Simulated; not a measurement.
# Pb2F2Sn2, PBE: a self-consistent calculation at fixed positions

Program: an electronic-structure code (development build), plane waves with its own PAW datasets. The cell is a known structure type with other elements put in, at an estimated volume. It was generated, and needn't be a real material.

## Input

Lengths are in Å, energies in eV and positions fractional. Keys for the starting density, mixing and convergence are left out.

```yaml
crystal:
  lattice:
    - [4.043726, 0.0, 0.0]
    - [0.0, 4.043726, 0.0]
    - [0.0, 0.0, 7.120345]
  atoms:
    - { symbol: Pb, position: [0.0, 0.5, 0.2] }
    - { symbol: Pb, position: [0.5, 0.0, 0.8] }
    - { symbol: F, position: [0.0, 0.0, 0.0] }
    - { symbol: F, position: [0.5, 0.5, 0.0] }
    - { symbol: Sn, position: [0.0, 0.5, 0.65] }
    - { symbol: Sn, position: [0.5, 0.0, 0.35] }
kpoints:
  mp_grid: { grid: [5, 5, 3], shift: [0.5, 0.5, 0.0] }
magnetization:
  spin_polarized: false
scf:
  occupations: { method: fermi_dirac }
  lower_state_search: "off"
hamiltonian:
  pseudopotentials: { kind: paw }
  xc: pbe
basis:
  ecutwfc: 420
```

## Result

- Free energy: -37476.1620 eV per cell, -6246.0270 eV per atom (its zero depends on the PAW datasets)
- Energy extrapolated to zero smearing: -37476.1088 eV per cell
- Valence electrons: 70
- k-points at the start of the run: 12
- Spin: not polarised

Electrons near each atom are the smooth valence density's integral over a sphere (radii in Å: Pb 1.40, F 0.96, Sn 1.40). The spheres may overlap, only waves up to 11 Å⁻¹ are summed, and the values aren't ionic charges.

| Atom | Electrons |
|---|---|
| Pb 1 | 12.02 |
| Pb 2 | 12.02 |
| F 3 | 6.70 |
| F 4 | 6.70 |
| Sn 5 | 12.21 |
| Sn 6 | 12.21 |

Long-wave Fourier components of the smooth valence density, as its integral over the cell times exp(-iG·r), in electrons:

| h k l | d, Å | Re | Im |
|---|---|---|---|
| 0 0 1 | 7.120 | 6.29 | 0.00 |
| 0 0 2 | 3.560 | -8.14 | 0.00 |
| 0 1 1 | 3.516 | 0.00 | 1.56 |
| 0 1 -1 | 3.516 | 0.00 | -1.56 |
| 1 0 1 | 3.516 | 0.00 | -1.56 |
| 1 0 -1 | 3.516 | 0.00 | 1.56 |
| 1 1 0 | 2.859 | -18.9 | 0.00 |
| 1 -1 0 | 2.859 | -18.9 | 0.00 |
| 0 1 2 | 2.672 | 0.00 | 21.6 |
| 0 1 -2 | 2.672 | 0.00 | -21.6 |
| 1 0 2 | 2.672 | 0.00 | -21.6 |
| 1 0 -2 | 2.672 | 0.00 | 21.6 |
| 1 1 1 | 2.653 | 14.7 | 0.00 |
| 1 1 -1 | 2.653 | 14.7 | 0.00 |

This state isn't known to be the ground state.
